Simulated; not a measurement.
# Ti2Rb4Cl12, PBE: a self-consistent calculation at fixed positions

Program: an electronic-structure code (development build), plane waves with its own PAW datasets. The cell is strained, with displaced atoms. It was generated, and needn't be a real material.

## Input

Lengths are in Å, energies in eV and positions fractional. Keys for the starting density, mixing and convergence are left out.

```yaml
crystal:
  lattice:
    - [-4.473473, 9.739304, 4.724729]
    - [4.968728, -0.097012, 5.414007]
    - [4.761069, 4.958127, 0.110647]
  atoms:
    - { symbol: Ti, position: [0.992815, 0.001785, 0.018372] }
    - { symbol: Ti, position: [0.4822, 0.460839, 0.026158] }
    - { symbol: Rb, position: [0.115816, 0.400785, 0.250667] }
    - { symbol: Rb, position: [0.622044, 0.874145, 0.256509] }
    - { symbol: Rb, position: [0.398058, 0.124163, 0.720644] }
    - { symbol: Rb, position: [0.885842, 0.635919, 0.737346] }
    - { symbol: Cl, position: [0.380509, 0.590187, 0.250729] }
    - { symbol: Cl, position: [0.896877, 0.14278, 0.223819] }
    - { symbol: Cl, position: [0.116072, 0.879453, 0.237688] }
    - { symbol: Cl, position: [0.627506, 0.401725, 0.199451] }
    - { symbol: Cl, position: [0.130789, 0.892475, 0.745979] }
    - { symbol: Cl, position: [0.612531, 0.379817, 0.763404] }
    - { symbol: Cl, position: [0.380282, 0.611151, 0.763863] }
    - { symbol: Cl, position: [0.880048, 0.130081, 0.753204] }
    - { symbol: Cl, position: [0.130748, 0.358882, 0.729213] }
    - { symbol: Cl, position: [0.614957, 0.841443, 0.769428] }
    - { symbol: Cl, position: [0.379584, 0.142968, 0.230909] }
    - { symbol: Cl, position: [0.880498, 0.62356, 0.234816] }
kpoints:
  mp_grid: { grid: [2, 3, 3], shift: [0.0, 0.5, 0.0] }
magnetization:
  spin_polarized: false
scf:
  occupations: { method: fermi_dirac }
  lower_state_search: "off"
hamiltonian:
  pseudopotentials: { kind: paw }
  xc: pbe
basis:
  ecutwfc: 420
```

## Result

- Free energy: -31053.9108 eV per cell, -1725.2173 eV per atom (its zero depends on the PAW datasets)
- Energy extrapolated to zero smearing: -31053.9105 eV per cell
- Valence electrons: 144
- k-points at the start of the run: 10
- Spin: not polarised

Electrons near each atom are the smooth valence density's integral over a sphere (radii in Å: Ti 1.40, Rb 1.40, Cl 1.28). The spheres may overlap, only waves up to 11 Å⁻¹ are summed, and the values aren't ionic charges.

| Atom | Electrons |
|---|---|
| Ti 1 | 10.99 |
| Ti 2 | 11.39 |
| Rb 3 | 7.46 |
| Rb 4 | 7.45 |
| Rb 5 | 7.45 |
| Rb 6 | 7.45 |
| Cl 7 | 6.29 |
| Cl 8 | 6.29 |
| Cl 9 | 6.24 |
| Cl 10 | 6.26 |
| Cl 11 | 6.21 |
| Cl 12 | 6.28 |
| Cl 13 | 6.25 |
| Cl 14 | 6.21 |
| Cl 15 | 6.19 |
| Cl 16 | 6.22 |
| Cl 17 | 6.29 |
| Cl 18 | 6.19 |

Long-wave Fourier components of the smooth valence density, as its integral over the cell times exp(-iG·r), in electrons:

| h k l | d, Å | Re | Im |
|---|---|---|---|
| 1 0 0 | 10.866 | -0.34 | -1.22 |
| 0 1 0 | 6.401 | -3.32 | -3.06 |
| 1 0 1 | 5.993 | -1.14 | 0.62 |
| 1 -1 0 | 5.947 | 24.2 | -1.03 |
| 0 1 1 | 5.900 | -1.35 | 0.33 |
| 1 1 1 | 5.810 | 26.0 | 1.41 |
| 0 0 1 | 5.630 | 22.9 | -2.19 |
| 2 0 0 | 5.433 | 27.9 | 2.35 |
| 1 1 0 | 5.165 | 14.6 | 3.32 |
| 2 0 1 | 4.934 | 15.6 | -0.66 |
| 1 -1 -1 | 4.726 | 15.5 | 0.35 |
| 2 1 1 | 4.590 | -0.38 | -5.52 |
| 2 -1 0 | 4.514 | -1.97 | 1.54 |
| 1 0 -1 | 4.377 | -1.13 | 3.39 |

This state isn't known to be the ground state.
